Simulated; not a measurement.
# As2CaZn2, r2SCAN: a self-consistent calculation at fixed positions

Program: an electronic-structure code (development build), plane waves with its own PAW datasets. The cell is strained, with displaced atoms. It was generated, and needn't be a real material.

## Input

Lengths are in Å, energies in eV and positions fractional. Keys for the starting density, mixing and convergence are left out.

```yaml
crystal:
  lattice:
    - [4.168867, -0.016506, 0.027767]
    - [-2.098728, 3.587113, -0.011122]
    - [0.046767, 0.00537, 6.998019]
  atoms:
    - { symbol: As, position: [0.307723, 0.659676, 0.246684] }
    - { symbol: As, position: [0.629932, 0.304477, 0.720593] }
    - { symbol: Ca, position: [0.013769, 0.972559, 0.995549] }
    - { symbol: Zn, position: [0.343754, 0.676491, 0.623714] }
    - { symbol: Zn, position: [0.612666, 0.283189, 0.343477] }
kpoints:
  mp_grid: { grid: [5, 5, 3], shift: [0.0, 0.0, 0.0] }
magnetization:
  spin_polarized: false
scf:
  occupations: { method: fermi_dirac }
  lower_state_search: "off"
hamiltonian:
  pseudopotentials: { kind: paw }
  xc: r2scan
basis:
  ecutwfc: 500
```

## Result

- Free energy: -18205.8841 eV per cell, -3641.1768 eV per atom (its zero depends on the PAW datasets)
- Energy extrapolated to zero smearing: -18205.8833 eV per cell
- Valence electrons: 64
- k-points at the start of the run: 38
- Spin: not polarised

Electrons near each atom are the smooth valence density's integral over a sphere (radii in Å: As 1.40, Ca 1.40, Zn 1.40). The spheres may overlap, only waves up to 11 Å⁻¹ are summed, and the values aren't ionic charges.

| Atom | Electrons |
|---|---|
| As 1 | 14.38 |
| As 2 | 14.34 |
| Ca 3 | 8.44 |
| Zn 4 | 11.33 |
| Zn 5 | 11.35 |

Long-wave Fourier components of the smooth valence density, as the integral over the cell of the density times exp(-iG·r), in electrons:

| h k l | d, Å | Re | Im |
|---|---|---|---|
| 0 0 1 | 6.997 | -7.62 | -1.42 |
| 1 -1 0 | 3.615 | -14.8 | -2.76 |
| 1 0 0 | 3.590 | -17.5 | -4.58 |
| 0 1 0 | 3.579 | -9.56 | -0.77 |
| 0 0 2 | 3.499 | -18.6 | -4.86 |
| 1 -1 1 | 3.226 | 18.0 | 1.42 |
| 1 0 1 | 3.210 | 6.58 | -1.22 |
| 1 -1 -1 | 3.197 | 5.72 | -2.94 |
| 0 1 1 | 3.188 | 16.1 | 3.31 |
| 0 1 -1 | 3.184 | 3.94 | 1.06 |
| 1 0 -1 | 3.178 | 21.7 | 0.96 |
| 1 -1 2 | 2.528 | 25.4 | 4.11 |
| 1 0 2 | 2.521 | 6.86 | 1.33 |
| 0 1 2 | 2.504 | 23.6 | 7.55 |

This state isn't known to be the ground state.
